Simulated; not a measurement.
# AuPbPr, a composed functional: a self-consistent calculation at fixed positions

Program: an electronic-structure code (development build), plane waves with its own PAW datasets. The cell is a known structure type with other elements put in, then strained and with its atoms displaced. It was generated, and needn't be a real material.

## Input

Lengths are in Å, energies in eV and positions fractional. Keys for the starting density, mixing and convergence are left out.

```yaml
crystal:
  lattice:
    - [0.043058, 3.517594, 3.44927]
    - [3.435302, 0.1237, 3.368627]
    - [3.541832, 3.543481, 0.017171]
  atoms:
    - { symbol: Au, position: [0.251779, 0.25174, 0.256216] }
    - { symbol: Pb, position: [0.023846, 0.018169, 0.988316] }
    - { symbol: Pr, position: [0.483613, 0.521314, 0.513496] }
kpoints:
  mp_grid: { grid: [5, 5, 5], shift: [0.5, 0.5, 0.5] }
magnetization:
  spin_polarized: false
scf:
  occupations: { method: fermi_dirac, width: 0.0338 }
  lower_state_search: standard
hamiltonian:
  pseudopotentials: { kind: paw }
  xc: { exchange: r2scan, correlation: pbe }
basis:
  ecutwfc: 500
```

## Result

- Free energy: -32028.9921 eV per cell, -10676.3307 eV per atom (its zero depends on the PAW datasets)
- Energy extrapolated to zero smearing: -32028.9823 eV per cell
- Valence electrons: 46
- k-points at the start of the run: 63
- Spin: not polarised

Electrons near each atom are the smooth valence density's integral over a sphere (radii in Å: Au 1.40, Pb 1.40, Pr 1.40). The spheres may overlap, only waves up to 11 Å⁻¹ are summed, and the values aren't ionic charges.

| Atom | Electrons |
|---|---|
| Au 1 | 18.01 |
| Pb 2 | 12.14 |
| Pr 3 | 10.42 |

Long-wave Fourier components of the smooth valence density, as its integral over the cell times exp(-iG·r), in electrons:

| h k l | d, Å | Re | Im |
|---|---|---|---|
| 1 1 1 | 4.046 | 2.65 | 13.5 |
| 0 0 1 | 4.020 | 1.35 | -13.0 |
| 1 0 0 | 3.983 | 1.66 | -16.6 |
| 0 1 0 | 3.859 | 1.77 | -14.2 |
| 1 0 1 | 3.465 | 2.12 | 0.14 |
| 0 1 1 | 3.464 | 1.97 | -1.16 |
| 1 1 0 | 3.399 | 1.70 | -2.14 |
| 1 1 2 | 2.505 | 19.7 | -2.50 |
| 2 1 1 | 2.462 | 19.1 | -2.69 |
| 1 0 -1 | 2.450 | 19.0 | -0.28 |
| 1 2 1 | 2.403 | 18.3 | -3.28 |
| 1 -1 0 | 2.398 | 18.6 | 0.68 |
| 0 1 -1 | 2.392 | 18.5 | -0.95 |
| 2 1 2 | 2.125 | 0.82 | -8.59 |

This state isn't known to be the ground state.
